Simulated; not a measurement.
# Cu4Bi4S8, LDA +U: a self-consistent calculation at fixed positions

Program: an electronic-structure code (development build), plane waves with its own PAW datasets. The cell is a slab in vacuum. It was generated, and needn't be a real material.

## Input

Lengths are in Å, energies in eV and positions fractional. Keys for the starting density, mixing and convergence are left out.

```yaml
crystal:
  lattice:
    - [6.111206, 0.0, 0.0]
    - [-0.180659, 3.767404, 0.0]
    - [0.0, 0.0, 29.58039844]
  atoms:
    - { symbol: Cu, position: [0.6982, 0.815879, 0.57854553], spin: 1.0 }
    - { symbol: Cu, position: [0.753659, 0.244381, 0.33618955], spin: 1.0 }
    - { symbol: Cu, position: [0.19258, 0.812163, 0.66006336], spin: 1.0 }
    - { symbol: Cu, position: [0.231914, 0.28369, 0.41210594], spin: 1.0 }
    - { symbol: Bi, position: [0.184395, 0.287255, 0.53021265] }
    - { symbol: Bi, position: [0.271437, 0.77015, 0.28735245] }
    - { symbol: Bi, position: [0.670949, 0.330919, 0.71264755] }
    - { symbol: Bi, position: [0.750537, 0.769499, 0.46430857] }
    - { symbol: S, position: [0.595435, 0.29959, 0.54791406] }
    - { symbol: S, position: [0.863987, 0.761659, 0.30056473] }
    - { symbol: S, position: [0.078719, 0.316524, 0.69499431] }
    - { symbol: S, position: [0.333909, 0.818609, 0.45326373] }
    - { symbol: S, position: [0.079571, 0.813961, 0.58524047] }
    - { symbol: S, position: [0.357032, 0.270964, 0.34033099] }
    - { symbol: S, position: [0.591572, 0.796615, 0.65587977] }
    - { symbol: S, position: [0.86512, 0.246569, 0.41737399] }
kpoints:
  mp_grid: { grid: [3, 5, 1], shift: [0.5, 0.0, 0.0] }
magnetization:
  spin_polarized: true
scf:
  occupations: { method: gaussian, width: 0.0286 }
  lower_state_search: "off"
hamiltonian:
  pseudopotentials: { kind: paw }
  xc: lda
  hubbard:
    projectors: all-electron-ortho-atomic
    sites: [{ species: Cu, l: d, u_eff: 6.41 }]
efield:
  axis: 3
  dipole_correction: true
basis:
  ecutwfc: 420
```

## Result

- Free energy: -81522.4441 eV per cell, -5095.1528 eV per atom (its zero depends on the PAW datasets)
- Energy extrapolated to zero smearing: -81522.4440 eV per cell
- Valence electrons: 184
- k-points at the start of the run: 8
- Spin: collinear, with every site's spin moment under 0.01 μB

Electrons near each atom are the smooth valence density's integral over a sphere (radii in Å: Cu 1.40, Bi 1.40, S 1.32). The spheres may overlap, only waves up to 11 Å⁻¹ are summed, and the values aren't ionic charges.

| Atom | Electrons |
|---|---|
| Cu 1 | 18.97 |
| Cu 2 | 18.69 |
| Cu 3 | 18.79 |
| Cu 4 | 18.88 |
| Bi 5 | 12.81 |
| Bi 6 | 12.86 |
| Bi 7 | 12.81 |
| Bi 8 | 12.90 |
| S 9 | 5.46 |
| S 10 | 5.35 |
| S 11 | 5.34 |
| S 12 | 5.36 |
| S 13 | 5.39 |
| S 14 | 5.42 |
| S 15 | 5.32 |
| S 16 | 5.53 |

Long-wave Fourier components of the smooth valence density, as its integral over the cell times exp(-iG·r), in electrons:

| h k l | d, Å | Re | Im |
|---|---|---|---|
| 0 0 1 | 29.580 | -121 | -1.69 |
| 0 0 2 | 14.790 | 4.19 | 1.06 |
| 0 0 3 | 9.860 | 45.7 | 1.01 |
| 0 0 4 | 7.395 | -12.3 | -1.98 |
| 1 0 0 | 6.104 | 2.06 | 0.06 |
| 1 0 1 | 5.978 | -6.30 | -1.87 |
| 1 0 -1 | 5.978 | 1.79 | 1.47 |
| 0 0 5 | 5.916 | -22.4 | 1.46 |
| 1 0 2 | 5.643 | 2.07 | 2.24 |
| 1 0 -2 | 5.643 | 0.32 | -0.62 |
| 1 0 3 | 5.190 | -2.65 | -4.17 |
| 1 0 -3 | 5.190 | 6.61 | 0.10 |
| 0 0 6 | 4.930 | 4.77 | -1.50 |
| 1 0 4 | 4.708 | 20.7 | 9.07 |

This state isn't known to be the ground state.
